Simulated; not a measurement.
# Ga2Al2Sr3, a composed functional: a self-consistent calculation at fixed positions

Program: an electronic-structure code (development build), plane waves with its own PAW datasets. The cell is a known structure type with other elements put in, at an estimated volume. It was generated, and needn't be a real material.

## Input

Lengths are in Å, energies in eV and positions fractional. Keys for the starting density, mixing and convergence are left out.

```yaml
crystal:
  lattice:
    - [0.0, 0.0, 4.891391]
    - [4.126003, 0.0, 0.0]
    - [2.063001, 9.626157, -2.445696]
  atoms:
    - { symbol: Ga, position: [0.361, 0.639, 0.722] }
    - { symbol: Ga, position: [0.639, 0.361, 0.278] }
    - { symbol: Al, position: [0.434, 0.066, 0.868] }
    - { symbol: Al, position: [0.566, 0.934, 0.132] }
    - { symbol: Sr, position: [0.0, 0.5, 0.0] }
    - { symbol: Sr, position: [0.185, 0.815, 0.37] }
    - { symbol: Sr, position: [0.815, 0.185, 0.63] }
kpoints:
  mp_grid: { grid: [4, 5, 2], shift: [0.0, 0.5, 0.0] }
magnetization:
  spin_polarized: false
scf:
  occupations: { method: fermi_dirac }
  lower_state_search: "off"
hamiltonian:
  pseudopotentials: { kind: paw }
  xc: { exchange: r2scan, correlation: pbe }
basis:
  ecutwfc: 500
```

## Result

- Free energy: -19326.9388 eV per cell, -2760.9913 eV per atom (its zero depends on the PAW datasets)
- Energy extrapolated to zero smearing: -19326.8631 eV per cell
- Valence electrons: 62
- k-points at the start of the run: 22
- Spin: not polarised

Electrons near each atom are the smooth valence density's integral over a sphere (radii in Å: Ga 1.40, Al 1.40, Sr 1.40). The spheres may overlap, only waves up to 11 Å⁻¹ are summed, and the values aren't ionic charges.

| Atom | Electrons |
|---|---|
| Ga 1 | 12.15 |
| Ga 2 | 12.15 |
| Al 3 | 2.17 |
| Al 4 | 2.17 |
| Sr 5 | 8.05 |
| Sr 6 | 8.03 |
| Sr 7 | 8.03 |

Long-wave Fourier components of the smooth valence density, as its integral over the cell times exp(-iG·r), in electrons:

| h k l | d, Å | Re | Im |
|---|---|---|---|
| 0 0 1 | 9.626 | -4.15 | 0.00 |
| 0 0 2 | 4.813 | -15.3 | 0.00 |
| 1 0 0 | 4.741 | -4.96 | 0.00 |
| 1 0 -1 | 4.741 | -4.96 | 0.00 |
| 0 1 0 | 4.034 | -12.5 | 0.00 |
| 0 1 1 | 4.034 | -12.5 | 0.00 |
| 1 0 1 | 3.890 | 12.1 | 0.00 |
| 1 0 -2 | 3.890 | 12.1 | 0.00 |
| 0 1 2 | 3.471 | 2.18 | 0.00 |
| 0 1 -1 | 3.471 | 2.17 | 0.00 |
| 0 0 3 | 3.209 | 21.3 | 0.00 |
| 1 1 0 | 3.154 | 22.4 | 0.00 |
| 1 -1 -1 | 3.154 | 22.4 | 0.00 |
| 1 0 2 | 3.026 | 19.5 | 0.00 |

This state isn't known to be the ground state.
